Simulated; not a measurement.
# In2Ge4Pr4, r2SCAN +U: a self-consistent calculation at fixed positions

Program: an electronic-structure code (development build), plane waves with its own PAW datasets. The cell is a slab in vacuum. It was generated, and needn't be a real material.

## Input

Lengths are in Å, energies in eV and positions fractional. Keys for the starting density, mixing and convergence are left out.

```yaml
crystal:
  lattice:
    - [4.298412, 0.0, 0.0]
    - [0.000265, -7.44671, 0.0]
    - [0.0, 0.0, 16.19516]
  atoms:
    - { symbol: In, position: [0.965024, 0.988846, 0.172863] }
    - { symbol: In, position: [0.04563, 0.485224, 0.412209] }
    - { symbol: Ge, position: [0.002834, 0.890354, 0.323423] }
    - { symbol: Ge, position: [0.988331, 0.398613, 0.213484] }
    - { symbol: Ge, position: [0.067933, 0.098984, 0.447468] }
    - { symbol: Ge, position: [0.991761, 0.625562, 0.108188] }
    - { symbol: Pr, position: [0.458105, 0.689985, 0.220519] }
    - { symbol: Pr, position: [0.488424, 0.169027, 0.322617] }
    - { symbol: Pr, position: [0.545371, 0.305442, 0.081917] }
    - { symbol: Pr, position: [0.511272, 0.808983, 0.00848] }
kpoints:
  mp_grid: { grid: [4, 3, 1], shift: [0.0, 0.0, 0.0] }
magnetization:
  spin_polarized: false
scf:
  occupations: { method: cold, width: 0.0917 }
hamiltonian:
  pseudopotentials: { kind: paw }
  xc: r2scan
  hubbard:
    projectors: all-electron-ortho-atomic
    sites: [{ species: Pr, l: f, u_eff: 5.73 }]
basis:
  ecutwfc: 500
```

## Result

- Free energy: -56221.3133 eV per cell, -5622.1313 eV per atom (its zero depends on the PAW datasets)
- Energy extrapolated to zero smearing: -56221.3146 eV per cell
- Valence electrons: 134
- k-points at the start of the run: 7
- Spin: not polarised

Electrons near each atom are the smooth valence density's integral over a sphere (radii in Å: In 1.40, Ge 1.40, Pr 1.40). The spheres may overlap, only waves up to 11 Å⁻¹ are summed, and the values aren't ionic charges.

| Atom | Electrons |
|---|---|
| In 1 | 11.59 |
| In 2 | 11.26 |
| Ge 3 | 13.09 |
| Ge 4 | 13.11 |
| Ge 5 | 12.79 |
| Ge 6 | 13.26 |
| Pr 7 | 10.49 |
| Pr 8 | 10.41 |
| Pr 9 | 10.33 |
| Pr 10 | 10.33 |

Eigenvalues of the Hubbard occupation matrices (for one spin):

- Pr 7 4f: 0.00 0.00 0.01 0.01 0.01 0.01 0.98
- Pr 8 4f: 0.00 0.00 0.00 0.01 0.01 0.01 0.99
- Pr 9 4f: 0.00 0.00 0.00 0.00 0.00 0.01 1.00
- Pr 10 4f: 0.00 0.00 0.00 0.00 0.00 0.01 1.00

Long-wave Fourier components of the smooth valence density, as its integral over the cell times exp(-iG·r), in electrons:

| h k l | d, Å | Re | Im |
|---|---|---|---|
| 0 0 1 | 16.195 | 9.89 | -87.3 |
| 0 0 2 | 8.098 | -8.43 | -5.69 |
| 0 1 0 | 7.447 | 2.66 | 2.43 |
| 0 1 1 | 6.766 | -10.6 | 17.2 |
| 0 1 -1 | 6.766 | -11.6 | 17.1 |
| 0 1 2 | 5.481 | 8.88 | 13.9 |
| 0 1 -2 | 5.481 | -7.66 | -17.4 |
| 0 0 3 | 5.398 | -3.79 | -20.1 |
| 0 1 3 | 4.371 | 4.47 | 12.5 |
| 0 1 -3 | 4.371 | 18.0 | 1.92 |
| 1 0 0 | 4.298 | 31.5 | -3.92 |
| 1 0 1 | 4.155 | -20.4 | -14.8 |
| 1 0 -1 | 4.155 | -17.3 | 36.3 |
| 0 0 4 | 4.049 | -4.92 | 9.60 |

This state isn't known to be the ground state.
